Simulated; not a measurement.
# Ca2In4P4, r2SCAN0: a self-consistent calculation at fixed positions

Program: an electronic-structure code (development build), plane waves with its own PAW datasets. The cell is strained, with displaced atoms. It was generated, and needn't be a real material.

## Input

Lengths are in Å, energies in eV and positions fractional. Keys for the starting density, mixing and convergence are left out.

```yaml
crystal:
  lattice:
    - [1.968398, 3.497828, -0.152365]
    - [-2.076953, 3.560503, -0.060218]
    - [-0.398828, -0.531221, 17.237488]
  atoms:
    - { symbol: Ca, position: [0.979754, 0.00757, 0.505063] }
    - { symbol: Ca, position: [0.035315, 0.991385, 0.013338] }
    - { symbol: In, position: [0.719957, 0.609462, 0.333963] }
    - { symbol: In, position: [0.358922, 0.304204, 0.82245] }
    - { symbol: In, position: [0.664165, 0.660137, 0.166016] }
    - { symbol: In, position: [0.314826, 0.381951, 0.662786] }
    - { symbol: P, position: [0.307987, 0.382215, 0.388133] }
    - { symbol: P, position: [0.654463, 0.657697, 0.893745] }
    - { symbol: P, position: [0.343471, 0.30253, 0.104139] }
    - { symbol: P, position: [0.684761, 0.635343, 0.602793] }
kpoints:
  mp_grid: { grid: [3, 3, 1], shift: [0, 0, 0] }
magnetization:
  spin_polarized: false
scf:
  occupations: { method: fermi_dirac }
hamiltonian:
  pseudopotentials: { kind: paw }
  xc: r2scan0
basis:
  ecutwfc: 500
```

## Result

The hybrid ran on the mesh above. Its free energy and density were then corrected to a 5×5×1 mesh, by adding the change that an r2SCAN run showed between the two meshes.

- Free energy: -29131.1958 eV per cell, -2913.1196 eV per atom (its zero depends on the PAW datasets)
- Valence electrons: 92
- k-points at the start of the run: 5
- Spin: not polarised

Electrons near each atom are the smooth valence density's integral over a sphere (radii in Å: Ca 1.40, In 1.40, P 1.39). The spheres may overlap, only waves up to 11 Å⁻¹ are summed, and the values aren't ionic charges.

| Atom | Electrons |
|---|---|
| Ca 1 | 8.41 |
| Ca 2 | 8.44 |
| In 3 | 11.67 |
| In 4 | 11.46 |
| In 5 | 11.53 |
| In 6 | 11.61 |
| P 7 | 4.81 |
| P 8 | 4.51 |
| P 9 | 4.71 |
| P 10 | 4.75 |

Long-wave Fourier components of the smooth valence density, as the integral over the cell of the density times exp(-iG·r), in electrons:

| h k l | d, Å | Re | Im |
|---|---|---|---|
| 0 0 1 | 17.199 | -0.95 | -0.36 |
| 0 0 2 | 8.600 | -2.55 | -3.04 |
| 0 0 3 | 5.733 | 0.21 | -2.63 |
| 0 0 4 | 4.300 | -15.0 | -5.51 |
| 0 1 0 | 3.556 | -13.8 | -1.26 |
| 1 1 0 | 3.523 | -7.38 | -0.58 |
| 1 1 -1 | 3.494 | 20.2 | -3.27 |
| 0 1 1 | 3.490 | 22.2 | 1.76 |
| 0 1 -1 | 3.475 | -14.2 | -0.70 |
| 1 0 0 | 3.456 | -7.13 | 0.54 |
| 0 0 5 | 3.440 | 2.52 | 0.43 |
| 1 0 -1 | 3.436 | -23.2 | 1.26 |
| 1 1 1 | 3.410 | -21.7 | -2.32 |
| 1 0 1 | 3.343 | 17.5 | -4.41 |

This state isn't known to be the ground state.
